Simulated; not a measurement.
# EuMo6S8, a composed functional: a self-consistent calculation at fixed positions

Program: an electronic-structure code (development build), plane waves with its own PAW datasets. The cell is strained, with displaced atoms. It was generated, and needn't be a real material.

## Input

Lengths are in Å, energies in eV and positions fractional. Keys for the starting density, mixing and convergence are left out.

```yaml
crystal:
  lattice:
    - [6.592991, 0.069047, 0.057581]
    - [0.206069, 6.292733, -0.083746]
    - [0.196, 0.04461, 6.526113]
  atoms:
    - { symbol: Eu, position: [0.994119, 0.990622, 0.015448] }
    - { symbol: Mo, position: [0.227322, 0.559235, 0.428037] }
    - { symbol: Mo, position: [0.411673, 0.227742, 0.570416] }
    - { symbol: Mo, position: [0.568647, 0.414758, 0.236794] }
    - { symbol: Mo, position: [0.778112, 0.433901, 0.583326] }
    - { symbol: Mo, position: [0.587489, 0.783732, 0.443726] }
    - { symbol: Mo, position: [0.439717, 0.571526, 0.783213] }
    - { symbol: S, position: [0.132853, 0.381337, 0.741739] }
    - { symbol: S, position: [0.746261, 0.112203, 0.382042] }
    - { symbol: S, position: [0.378961, 0.744144, 0.123915] }
    - { symbol: S, position: [0.876194, 0.622686, 0.258115] }
    - { symbol: S, position: [0.254286, 0.87323, 0.618667] }
    - { symbol: S, position: [0.627357, 0.261044, 0.861802] }
    - { symbol: S, position: [0.237555, 0.245775, 0.255331] }
    - { symbol: S, position: [0.750297, 0.756392, 0.753864] }
kpoints:
  mp_grid: { grid: [3, 3, 3], shift: [0.5, 0.5, 0.0] }
magnetization:
  spin_polarized: false
scf:
  occupations: { method: gaussian, width: 0.0391 }
  lower_state_search: "off"
hamiltonian:
  pseudopotentials: { kind: paw }
  xc: { exchange: { slater: 0.73, b88: 0.27 }, correlation: pbe }
basis:
  ecutwfc: 420
```

## Result

- Free energy: -44581.1758 eV per cell, -2972.0784 eV per atom (its zero depends on the PAW datasets)
- Energy extrapolated to zero smearing: -44581.1299 eV per cell
- Valence electrons: 149
- k-points at the start of the run: 14
- Spin: not polarised

Electrons near each atom are the smooth valence density's integral over a sphere (radii in Å: Eu 1.40, Mo 1.40, S 1.32). The spheres may overlap, only waves up to 11 Å⁻¹ are summed, and the values aren't ionic charges.

| Atom | Electrons |
|---|---|
| Eu 1 | 14.66 |
| Mo 2 | 13.17 |
| Mo 3 | 13.20 |
| Mo 4 | 12.98 |
| Mo 5 | 13.12 |
| Mo 6 | 13.09 |
| Mo 7 | 13.14 |
| S 8 | 5.61 |
| S 9 | 5.58 |
| S 10 | 5.44 |
| S 11 | 5.48 |
| S 12 | 5.54 |
| S 13 | 5.61 |
| S 14 | 5.58 |
| S 15 | 5.62 |

Long-wave Fourier components of the smooth valence density, as its integral over the cell times exp(-iG·r), in electrons:

| h k l | d, Å | Re | Im |
|---|---|---|---|
| 1 0 0 | 6.582 | -24.8 | 0.96 |
| 0 0 1 | 6.524 | -27.0 | 0.45 |
| 0 1 0 | 6.291 | -25.0 | -0.26 |
| 1 0 1 | 4.727 | 21.4 | -1.98 |
| 1 1 0 | 4.649 | 19.8 | 2.21 |
| 1 0 -1 | 4.546 | 17.6 | 2.74 |
| 0 1 -1 | 4.545 | 17.7 | 4.09 |
| 0 1 1 | 4.512 | 20.9 | -0.88 |
| 1 -1 0 | 4.452 | 19.5 | 0.19 |
| 1 1 1 | 3.827 | 26.2 | -0.84 |
| 1 1 -1 | 3.747 | 17.7 | 1.06 |
| 1 -1 1 | 3.733 | 15.5 | -1.06 |
| 1 -1 -1 | 3.625 | 15.1 | -0.13 |
| 2 0 0 | 3.291 | 1.40 | 0.32 |

This state isn't known to be the ground state.
